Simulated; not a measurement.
# Ce8In2LiRu, PBEsol: a self-consistent calculation at fixed positions

Program: an electronic-structure code (development build), plane waves with its own PAW datasets. The cell is a stack of two films. It was generated, and needn't be a real material.

## Input

Lengths are in Å, energies in eV and positions fractional. Keys for the starting density, mixing and convergence are left out.

```yaml
crystal:
  lattice:
    - [4.098405, -0.115479, -0.040298]
    - [1.949195, 3.554627, -0.061685]
    - [-0.238064, -0.283343, 24.16331]
  atoms:
    - { symbol: Ce, position: [0.442282, 0.927607, 0.051411] }
    - { symbol: Ce, position: [0.784114, 0.247331, 0.149055] }
    - { symbol: Ce, position: [0.112487, 0.570448, 0.242975] }
    - { symbol: Ce, position: [0.409751, 0.881975, 0.339746] }
    - { symbol: Ce, position: [0.729042, 0.283109, 0.432548] }
    - { symbol: Ce, position: [0.050137, 0.556341, 0.530973] }
    - { symbol: Ce, position: [0.445897, 0.909924, 0.625815] }
    - { symbol: Ce, position: [0.690688, 0.271281, 0.725993] }
    - { symbol: In, position: [0.951528, 0.882284, 0.823634] }
    - { symbol: In, position: [0.597269, 0.508923, 0.915129] }
    - { symbol: Li, position: [0.888461, 0.913171, 0.960564] }
    - { symbol: Ru, position: [0.27444, 0.172582, 0.870617] }
kpoints:
  mp_grid: { grid: [5, 5, 1], shift: [0.0, 0.0, 0.5] }
magnetization:
  spin_polarized: false
scf:
  occupations: { method: fermi_dirac }
  lower_state_search: "off"
hamiltonian:
  pseudopotentials: { kind: paw }
  xc: pbesol
basis:
  ecutwfc: 420
```

## Result

- Free energy: -68941.8679 eV per cell, -5745.1557 eV per atom (its zero depends on the PAW datasets)
- Energy extrapolated to zero smearing: -68940.8396 eV per cell
- Valence electrons: 141
- k-points at the start of the run: 13
- Spin: not polarised

Electrons near each atom are the smooth valence density's integral over a sphere (radii in Å: Ce 1.40, In 1.40, Li 1.40, Ru 1.40). The spheres may overlap, only waves up to 11 Å⁻¹ are summed, and the values aren't ionic charges.

| Atom | Electrons |
|---|---|
| Ce 1 | 9.35 |
| Ce 2 | 9.45 |
| Ce 3 | 9.46 |
| Ce 4 | 9.46 |
| Ce 5 | 9.45 |
| Ce 6 | 9.44 |
| Ce 7 | 9.44 |
| Ce 8 | 9.37 |
| In 9 | 11.78 |
| In 10 | 11.74 |
| Li 11 | 2.89 |
| Ru 12 | 15.32 |

Long-wave Fourier components of the smooth valence density, as its integral over the cell times exp(-iG·r), in electrons:

| h k l | d, Å | Re | Im |
|---|---|---|---|
| 0 0 1 | 24.155 | 10.6 | 12.8 |
| 0 0 2 | 12.077 | -3.20 | 19.0 |
| 0 0 3 | 8.052 | -16.2 | 12.1 |
| 0 0 4 | 6.039 | -19.7 | -1.71 |
| 0 0 5 | 4.831 | -10.4 | -10.8 |
| 0 0 6 | 4.026 | -2.48 | -13.3 |
| 1 0 0 | 3.649 | -6.73 | 2.19 |
| 1 0 -1 | 3.611 | -3.28 | 0.41 |
| 0 1 0 | 3.607 | 6.62 | -5.75 |
| 1 0 1 | 3.605 | -5.24 | -2.21 |
| 0 1 -1 | 3.580 | 2.26 | -11.7 |
| 0 1 1 | 3.555 | 10.5 | 3.76 |
| 1 0 -2 | 3.499 | -12.4 | 1.33 |
| 1 0 2 | 3.487 | -1.86 | 1.56 |

This state isn't known to be the ground state.
